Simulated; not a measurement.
# Ba3O8P2, a composed functional: a self-consistent calculation at fixed positions

Program: an electronic-structure code (development build), plane waves with its own PAW datasets. The cell matches entry 8103717 of the Crystallography Open Database, at 1.036 times its volume per atom.

## Input

Lengths are in Å, energies in eV and positions fractional. Keys for the starting density, mixing and convergence are left out.

```yaml
crystal:
  lattice:
    - [7.78642438, 0.0, 0.0]
    - [5.73340247, 5.26844285, 0.0]
    - [5.73340247, 2.23420602, 4.7712489]
  atoms:
    - { symbol: Ba, position: [0.208, 0.208, 0.208] }
    - { symbol: Ba, position: [0.792, 0.792, 0.792] }
    - { symbol: O, position: [0.337, 0.337, 0.337] }
    - { symbol: O, position: [0.663, 0.663, 0.663] }
    - { symbol: Ba, position: [0.0, 0.0, 0.0] }
    - { symbol: O, position: [0.285, 0.285, 0.742] }
    - { symbol: O, position: [0.742, 0.285, 0.285] }
    - { symbol: O, position: [0.285, 0.742, 0.285] }
    - { symbol: O, position: [0.715, 0.715, 0.258] }
    - { symbol: O, position: [0.715, 0.258, 0.715] }
    - { symbol: O, position: [0.258, 0.715, 0.715] }
    - { symbol: P, position: [0.412, 0.412, 0.412] }
    - { symbol: P, position: [0.588, 0.588, 0.588] }
kpoints:
  mp_grid: { grid: [4, 4, 4], shift: [0.0, 0.0, 0.0] }
magnetization:
  spin_polarized: false
scf:
  occupations: { method: fermi_dirac }
  lower_state_search: "off"
hamiltonian:
  pseudopotentials: { kind: paw }
  xc:
    exchange: { pbe: { weight: 1.0, kappa: 0.514, mu: 0.2429 } }
    correlation: lyp
basis:
  ecutwfc: 420
```

## Result

- Free energy: -23941.9671 eV per cell, -1841.6898 eV per atom (its zero depends on the PAW datasets)
- Energy extrapolated to zero smearing: -23941.9671 eV per cell
- Valence electrons: 88
- k-points at the start of the run: 13
- Spin: not polarised

Electrons near each atom are the smooth valence density's integral over a sphere (radii in Å: Ba 1.40, O 0.95, P 1.39). The spheres may overlap, only waves up to 11 Å⁻¹ are summed, and the values aren't ionic charges.

| Atom | Electrons |
|---|---|
| Ba 1 | 7.37 |
| Ba 2 | 7.37 |
| O 3 | 5.80 |
| O 4 | 5.80 |
| Ba 5 | 7.32 |
| O 6 | 5.85 |
| O 7 | 5.85 |
| O 8 | 5.85 |
| O 9 | 5.85 |
| O 10 | 5.85 |
| O 11 | 5.85 |
| P 12 | 8.87 |
| P 13 | 8.87 |

Long-wave Fourier components of the smooth valence density, as its integral over the cell times exp(-iG·r), in electrons:

| h k l | d, Å | Re | Im |
|---|---|---|---|
| 1 1 1 | 7.069 | -4.26 | 0.00 |
| 0 0 1 | 4.771 | -6.73 | 0.00 |
| 1 0 0 | 4.771 | -6.73 | 0.00 |
| 0 1 0 | 4.771 | -6.73 | 0.00 |
| 0 1 1 | 4.446 | 4.81 | 0.00 |
| 1 0 1 | 4.446 | 4.81 | 0.00 |
| 1 1 0 | 4.446 | 4.81 | 0.00 |
| 1 1 2 | 3.597 | -6.21 | 0.00 |
| 2 1 1 | 3.597 | -6.21 | 0.00 |
| 1 2 1 | 3.597 | -6.21 | 0.00 |
| 2 2 2 | 3.534 | -10.7 | 0.00 |
| 2 1 2 | 3.206 | 7.67 | 0.00 |
| 1 2 2 | 3.206 | 7.67 | 0.00 |
| 2 2 1 | 3.206 | 7.67 | 0.00 |

This state isn't known to be the ground state.
